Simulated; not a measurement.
# Pb2As4Li4, BLYP with spin-orbit coupling: a self-consistent calculation at fixed positions

Program: an electronic-structure code (development build), plane waves with its own PAW datasets. The cell is a known structure type with other elements put in, at an estimated volume. It was generated, and needn't be a real material.

## Input

Lengths are in Å, energies in eV and positions fractional. Keys for the starting density, mixing and convergence are left out.

```yaml
crystal:
  lattice:
    - [5.436079, 0.0, 0.0]
    - [0.0, 5.436079, 0.0]
    - [0.0, 0.0, 9.332445]
  atoms:
    - { symbol: Pb, position: [0.0, 0.5, 0.2184] }
    - { symbol: Pb, position: [0.5, 0.0, 0.7816] }
    - { symbol: As, position: [0.2424, 0.5, 0.0501] }
    - { symbol: As, position: [0.5, 0.7576, 0.9499] }
    - { symbol: As, position: [0.7576, 0.5, 0.0501] }
    - { symbol: As, position: [0.5, 0.2424, 0.9499] }
    - { symbol: Li, position: [0.0, 0.0, 0.5] }
    - { symbol: Li, position: [0.5, 0.5, 0.5] }
    - { symbol: Li, position: [0.5, 0.0, 0.2113] }
    - { symbol: Li, position: [0.0, 0.5, 0.7887] }
kpoints:
  mp_grid: { grid: [4, 4, 2], shift: [0.5, 0.5, 0.0] }
magnetization:
  noncollinear: true
  spin_orbit: true
scf:
  occupations: { method: fermi_dirac }
hamiltonian:
  pseudopotentials: { kind: paw_fr }
  xc: blyp
basis:
  ecutwfc: 420
```

## Result

- Free energy: -44213.4196 eV per cell, -4421.3420 eV per atom (its zero depends on the PAW datasets)
- Energy extrapolated to zero smearing: -44213.3402 eV per cell
- Valence electrons: 100
- k-points at the start of the run: 6
- Spin: spinor wavefunctions, with every site's spin moment under 0.01 μB

Electrons near each atom are the smooth valence density's integral over a sphere (radii in Å: Pb 1.40, As 1.40, Li 1.40). The spheres may overlap, only waves up to 11 Å⁻¹ are summed, and the values aren't ionic charges.

| Atom | Electrons |
|---|---|
| Pb 1 | 13.07 |
| Pb 2 | 13.07 |
| As 3 | 15.30 |
| As 4 | 15.30 |
| As 5 | 15.30 |
| As 6 | 15.30 |
| Li 7 | 2.23 |
| Li 8 | 2.23 |
| Li 9 | 2.37 |
| Li 10 | 2.37 |

Long-wave Fourier components of the smooth valence density, as its integral over the cell times exp(-iG·r), in electrons:

| h k l | d, Å | Re | Im |
|---|---|---|---|
| 0 0 1 | 9.332 | 55.2 | 0.00 |
| 0 1 0 | 5.436 | -24.8 | 0.00 |
| 1 0 0 | 5.436 | -24.8 | 0.00 |
| 0 1 1 | 4.697 | -22.7 | 24.6 |
| 0 1 -1 | 4.697 | -22.7 | -24.6 |
| 1 0 1 | 4.697 | -22.7 | -24.6 |
| 1 0 -1 | 4.697 | -22.7 | 24.6 |
| 0 0 2 | 4.666 | 21.4 | 0.00 |
| 1 1 0 | 3.844 | -21.1 | 0.00 |
| 1 -1 0 | 3.844 | -21.1 | 0.00 |
| 1 1 1 | 3.554 | -10.2 | 0.00 |
| 1 1 -1 | 3.554 | -10.2 | 0.00 |
| 1 -1 1 | 3.554 | -10.2 | 0.00 |
| 1 -1 -1 | 3.554 | -10.2 | 0.00 |

This state isn't known to be the ground state.
